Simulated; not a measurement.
# F5Be2RbNa2Sc2Pr4, a composed functional: a self-consistent calculation at fixed positions

Program: an electronic-structure code (development build), plane waves with its own PAW datasets. The cell is a stack of two films. It was generated, and needn't be a real material.

## Input

Lengths are in Å, energies in eV and positions fractional. Keys for the starting density, mixing and convergence are left out.

```yaml
crystal:
  lattice:
    - [4.414894, -0.008403, 0.043239]
    - [2.176641, 3.847982, 0.03183]
    - [0.199537, 0.055177, 20.736463]
  atoms:
    - { symbol: F, position: [0.976833, 0.191551, 0.166798] }
    - { symbol: F, position: [0.240255, 0.80322, 0.26366] }
    - { symbol: Be, position: [0.322483, 0.494055, 0.297375] }
    - { symbol: F, position: [0.264458, 0.566625, 0.032746] }
    - { symbol: F, position: [0.665515, 0.275972, 0.279227] }
    - { symbol: Be, position: [0.003986, 0.140452, 0.247909] }
    - { symbol: F, position: [0.113932, 0.383609, 0.277441] }
    - { symbol: Rb, position: [0.647984, 0.892918, 0.100934] }
    - { symbol: Na, position: [0.861066, 0.675279, 0.619441] }
    - { symbol: Na, position: [0.152303, 0.071335, 0.947449] }
    - { symbol: Sc, position: [0.178634, 0.076173, 0.459391] }
    - { symbol: Sc, position: [0.516187, 0.368812, 0.779601] }
    - { symbol: Pr, position: [0.488919, 0.40274, 0.534273] }
    - { symbol: Pr, position: [0.81585, 0.719272, 0.857348] }
    - { symbol: Pr, position: [0.850521, 0.729004, 0.382037] }
    - { symbol: Pr, position: [0.190266, 0.038823, 0.717565] }
kpoints:
  mp_grid: { grid: [5, 5, 1], shift: [0.0, 0.5, 0.0] }
magnetization:
  spin_polarized: false
scf:
  occupations: { method: fermi_dirac }
  lower_state_search: "off"
hamiltonian:
  pseudopotentials: { kind: paw }
  xc:
    exchange: { pbe: { weight: 1.0, kappa: 0.569, mu: 0.2653 } }
    correlation: lyp
basis:
  ecutwfc: 420
```

## Result

- Free energy: -42657.9410 eV per cell, -2666.1213 eV per atom (its zero depends on the PAW datasets)
- Energy extrapolated to zero smearing: -42656.9662 eV per cell
- Valence electrons: 140
- k-points at the start of the run: 13
- Spin: not polarised

Electrons near each atom are the smooth valence density's integral over a sphere (radii in Å: F 0.96, Be 1.31, Rb 1.40, Na 1.40, Sc 1.40, Pr 1.40). The spheres may overlap, only waves up to 11 Å⁻¹ are summed, and the values aren't ionic charges.

| Atom | Electrons |
|---|---|
| F 1 | 6.70 |
| F 2 | 6.95 |
| Be 3 | 8.47 |
| F 4 | 6.62 |
| F 5 | 6.93 |
| Be 6 | 7.09 |
| F 7 | 6.96 |
| Rb 8 | 7.43 |
| Na 9 | 8.47 |
| Na 10 | 8.30 |
| Sc 11 | 9.80 |
| Sc 12 | 9.89 |
| Pr 13 | 10.54 |
| Pr 14 | 10.54 |
| Pr 15 | 10.60 |
| Pr 16 | 10.58 |

Long-wave Fourier components of the smooth valence density, as its integral over the cell times exp(-iG·r), in electrons:

| h k l | d, Å | Re | Im |
|---|---|---|---|
| 0 0 1 | 20.733 | -9.24 | -3.66 |
| 0 0 2 | 10.367 | -12.2 | 9.64 |
| 0 0 3 | 6.911 | -2.17 | 1.17 |
| 0 0 4 | 5.183 | 13.2 | -9.30 |
| 0 0 5 | 4.147 | -8.33 | -6.07 |
| 0 1 0 | 3.852 | 0.30 | -1.89 |
| 1 0 0 | 3.847 | 11.8 | -7.80 |
| 1 1 0 | 3.814 | -0.24 | -3.40 |
| 1 0 1 | 3.792 | -1.38 | -11.6 |
| 0 1 1 | 3.791 | 1.39 | 0.79 |
| 0 1 -1 | 3.784 | 9.44 | 2.74 |
| 1 0 -1 | 3.772 | 3.34 | 5.84 |
| 1 1 1 | 3.764 | 1.40 | -5.42 |
| 1 1 -1 | 3.738 | 2.33 | 3.12 |

This state isn't known to be the ground state.
